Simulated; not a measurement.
# VEu2F6, PBE with on-site exact exchange: a self-consistent calculation at fixed positions

Program: an electronic-structure code (development build), plane waves with its own PAW datasets. The cell is a known structure type with other elements put in, at an estimated volume. It was generated, and needn't be a real material.

## Input

Lengths are in Å, energies in eV and positions fractional. Keys for the starting density, mixing and convergence are left out.

```yaml
crystal:
  lattice:
    - [2.738943, 4.74398461, 0.0]
    - [-2.738943, 4.74398461, 0.0]
    - [0.0, 0.0, 5.11462426]
  symmetry: { detect: false, time_reversal: true }
  atoms:
    - { symbol: V, position: [0.0, 0.0, 0.0], spin: 2.0 }
    - { symbol: Eu, position: [0.3333, 0.3334, 0.5], spin: 7.0 }
    - { symbol: Eu, position: [0.6667, 0.6666, 0.5], spin: 7.0 }
    - { symbol: F, position: [0.0, 0.3278, 0.2554] }
    - { symbol: F, position: [0.6722, 0.0, 0.2554] }
    - { symbol: F, position: [0.3278, 0.6722, 0.2554] }
    - { symbol: F, position: [0.6722, 0.3278, 0.7446] }
    - { symbol: F, position: [0.3278, 0.0, 0.7446] }
    - { symbol: F, position: [0.0, 0.6722, 0.7446] }
kpoints:
  mp_grid: { grid: [4, 4, 4], shift: [0.0, 0.0, 0.5] }
magnetization:
  spin_polarized: true
scf:
  occupations: { method: fermi_dirac }
  lower_state_search: standard
hamiltonian:
  pseudopotentials: { kind: paw }
  xc: pbe
  hubbard:
    projectors: all-electron-ortho-atomic
    sites:
      - { species: Eu, l: f, exx: { coeff: 0.29 } }
      - { species: V, l: d, exx: { coeff: 0.3 } }
total_charge: -1
basis:
  ecutwfc: 420
```

## Result

- Free energy: -25259.6800 eV per cell, -2806.6311 eV per atom (its zero depends on the PAW datasets)
- Energy extrapolated to zero smearing: -25259.6384 eV per cell
- Valence electrons: 90
- k-points at the start of the run: 32
- Spin: collinear
- Total spin moment of the cell: about 11.4 μB

Electrons near each atom are the smooth valence density's integral over a sphere (radii in Å: V 1.40, Eu 1.40, F 0.96). The spheres may overlap, only waves up to 11 Å⁻¹ are summed, and the values aren't ionic charges. The spin moments are the program's own, from other spheres that don't overlap.

| Atom | Electrons | Spin moment, μB |
|---|---|---|
| V 1 | 11.80 | -2.37 |
| Eu 2 | 15.38 | 6.57 |
| Eu 3 | 15.38 | 6.57 |
| F 4 | 6.79 | 0.00 |
| F 5 | 6.79 | 0.00 |
| F 6 | 6.79 | 0.00 |
| F 7 | 6.79 | 0.00 |
| F 8 | 6.79 | 0.00 |
| F 9 | 6.79 | 0.00 |

Long-wave Fourier components of the smooth valence density, as its integral over the cell times exp(-iG·r), in electrons:

| h k l | d, Å | Re | Im |
|---|---|---|---|
| 0 0 1 | 5.115 | -17.8 | 0.00 |
| 0 1 0 | 4.744 | -1.97 | 0.00 |
| 1 0 0 | 4.744 | -1.95 | 0.00 |
| 1 1 0 | 4.744 | -1.95 | 0.00 |
| 0 1 1 | 3.478 | 20.1 | 0.00 |
| 0 1 -1 | 3.478 | 20.1 | 0.00 |
| 1 0 1 | 3.478 | 20.1 | 0.00 |
| 1 0 -1 | 3.478 | 20.1 | 0.00 |
| 1 1 1 | 3.478 | 20.1 | 0.00 |
| 1 1 -1 | 3.478 | 20.1 | 0.00 |
| 1 -1 0 | 2.739 | 10.3 | 0.00 |
| 1 2 0 | 2.739 | 10.3 | 0.00 |
| 2 1 0 | 2.739 | 10.3 | 0.00 |
| 0 0 2 | 2.557 | -5.44 | 0.00 |

This state isn't known to be the ground state.
